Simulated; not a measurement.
# BAs, r2SCAN: a self-consistent calculation at fixed positions

Program: an electronic-structure code (development build), plane waves with its own PAW datasets. The cell is a known structure type with other elements put in, at an estimated volume. It was generated, and needn't be a real material.

## Input

Lengths are in Å, energies in eV and positions fractional. Keys for the starting density, mixing and convergence are left out.

```yaml
crystal:
  lattice:
    - [0.0, 2.396606, 2.396606]
    - [2.396606, 0.0, 2.396606]
    - [2.396606, 2.396606, 0.0]
  atoms:
    - { symbol: B, position: [0.0, 0.0, 0.0] }
    - { symbol: As, position: [0.5, 0.5, 0.5] }
kpoints:
  mp_grid: { grid: [6, 6, 6], shift: [0.0, 0.0, 0.0] }
magnetization:
  spin_polarized: false
scf:
  occupations: { method: fermi_dirac }
  lower_state_search: "off"
hamiltonian:
  pseudopotentials: { kind: paw }
  xc: r2scan
basis:
  ecutwfc: 500
```

## Result

- Free energy: -5019.0923 eV per cell, -2509.5462 eV per atom (its zero depends on the PAW datasets)
- Energy extrapolated to zero smearing: -5019.0654 eV per cell
- Valence electrons: 18
- k-points at the start of the run: 16
- Spin: not polarised

Electrons near each atom are the smooth valence density's integral over a sphere (radii in Å: B 1.15, As 1.40). The spheres may overlap, only waves up to 11 Å⁻¹ are summed, and the values aren't ionic charges.

| Atom | Electrons |
|---|---|
| B 1 | 2.49 |
| As 2 | 14.06 |

Long-wave Fourier components of the smooth valence density, as its integral over the cell times exp(-iG·r), in electrons:

| h k l | d, Å | Re | Im |
|---|---|---|---|
| 0 0 1 | 2.767 | -8.35 | 0.00 |
| 0 1 0 | 2.767 | -8.35 | 0.00 |
| 1 0 0 | 2.767 | -8.35 | 0.00 |
| 1 1 1 | 2.767 | -8.35 | 0.00 |
| 0 1 1 | 2.397 | 9.24 | 0.00 |
| 1 0 1 | 2.397 | 9.24 | 0.00 |
| 1 1 0 | 2.397 | 9.24 | 0.00 |
| 0 1 -1 | 1.695 | 6.07 | 0.00 |
| 1 0 -1 | 1.695 | 6.07 | 0.00 |
| 1 1 2 | 1.695 | 6.07 | 0.00 |
| 1 2 1 | 1.695 | 6.07 | 0.00 |
| 1 -1 0 | 1.695 | 6.07 | 0.00 |
| 2 1 1 | 1.695 | 6.07 | 0.00 |
| 0 1 2 | 1.445 | -4.85 | 0.00 |

This state isn't known to be the ground state.
